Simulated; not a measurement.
# Co3B2Ho, PBE: a self-consistent calculation at fixed positions

Program: an electronic-structure code (development build), plane waves with its own PAW datasets. The cell is a known structure type with other elements put in, then strained and with its atoms displaced. It was generated, and needn't be a real material.

## Input

Lengths are in Å, energies in eV and positions fractional. Keys for the starting density, mixing and convergence are left out.

```yaml
crystal:
  lattice:
    - [2.493841, 4.298423, 0.018014]
    - [-2.472214, 4.285937, 0.011387]
    - [0.004108, 0.010522, 3.074234]
  atoms:
    - { symbol: Co, position: [0.51568, 0.478998, 0.498489] }
    - { symbol: Co, position: [0.493769, 0.014503, 0.523653] }
    - { symbol: Co, position: [0.018392, 0.496554, 0.515716] }
    - { symbol: B, position: [0.348785, 0.294945, 0.020534] }
    - { symbol: B, position: [0.644903, 0.626285, 0.964963] }
    - { symbol: Ho, position: [0.05226, 0.9614, 0.038712] }
kpoints:
  mp_grid: { grid: [4, 4, 6], shift: [0.5, 0.5, 0.5] }
magnetization:
  spin_polarized: false
scf:
  occupations: { method: fermi_dirac }
  lower_state_search: "off"
hamiltonian:
  pseudopotentials: { kind: paw }
  xc: pbe
basis:
  ecutwfc: 420
```

## Result

- Free energy: -27009.1071 eV per cell, -4501.5178 eV per atom (its zero depends on the PAW datasets)
- Energy extrapolated to zero smearing: -27008.7283 eV per cell
- Valence electrons: 78
- k-points at the start of the run: 48
- Spin: not polarised

Electrons near each atom are the smooth valence density's integral over a sphere (radii in Å: Co 1.39, B 1.15, Ho 1.40). The spheres may overlap, only waves up to 11 Å⁻¹ are summed, and the values aren't ionic charges.

| Atom | Electrons |
|---|---|
| Co 1 | 17.58 |
| Co 2 | 17.46 |
| Co 3 | 17.23 |
| B 4 | 3.16 |
| B 5 | 3.07 |
| Ho 6 | 19.19 |

Long-wave Fourier components of the smooth valence density, as its integral over the cell times exp(-iG·r), in electrons:

| h k l | d, Å | Re | Im |
|---|---|---|---|
| 1 0 0 | 4.308 | -1.36 | -6.26 |
| 1 1 0 | 4.292 | 0.48 | 0.74 |
| 0 1 0 | 4.289 | -0.43 | -0.11 |
| 0 0 1 | 3.074 | -21.9 | -0.14 |
| 1 0 1 | 2.509 | 20.0 | -6.33 |
| 1 1 1 | 2.507 | 21.7 | -8.89 |
| 0 1 1 | 2.500 | 22.1 | 3.04 |
| 0 1 -1 | 2.497 | 20.9 | 7.46 |
| 1 0 -1 | 2.496 | 21.9 | 0.13 |
| 1 1 -1 | 2.491 | 21.8 | 2.51 |
| 2 1 0 | 2.485 | 1.37 | -1.15 |
| 1 -1 0 | 2.483 | 0.20 | -9.26 |
| 1 2 0 | 2.474 | 2.01 | 1.81 |
| 2 0 0 | 2.154 | 37.6 | -9.69 |

This state isn't known to be the ground state.
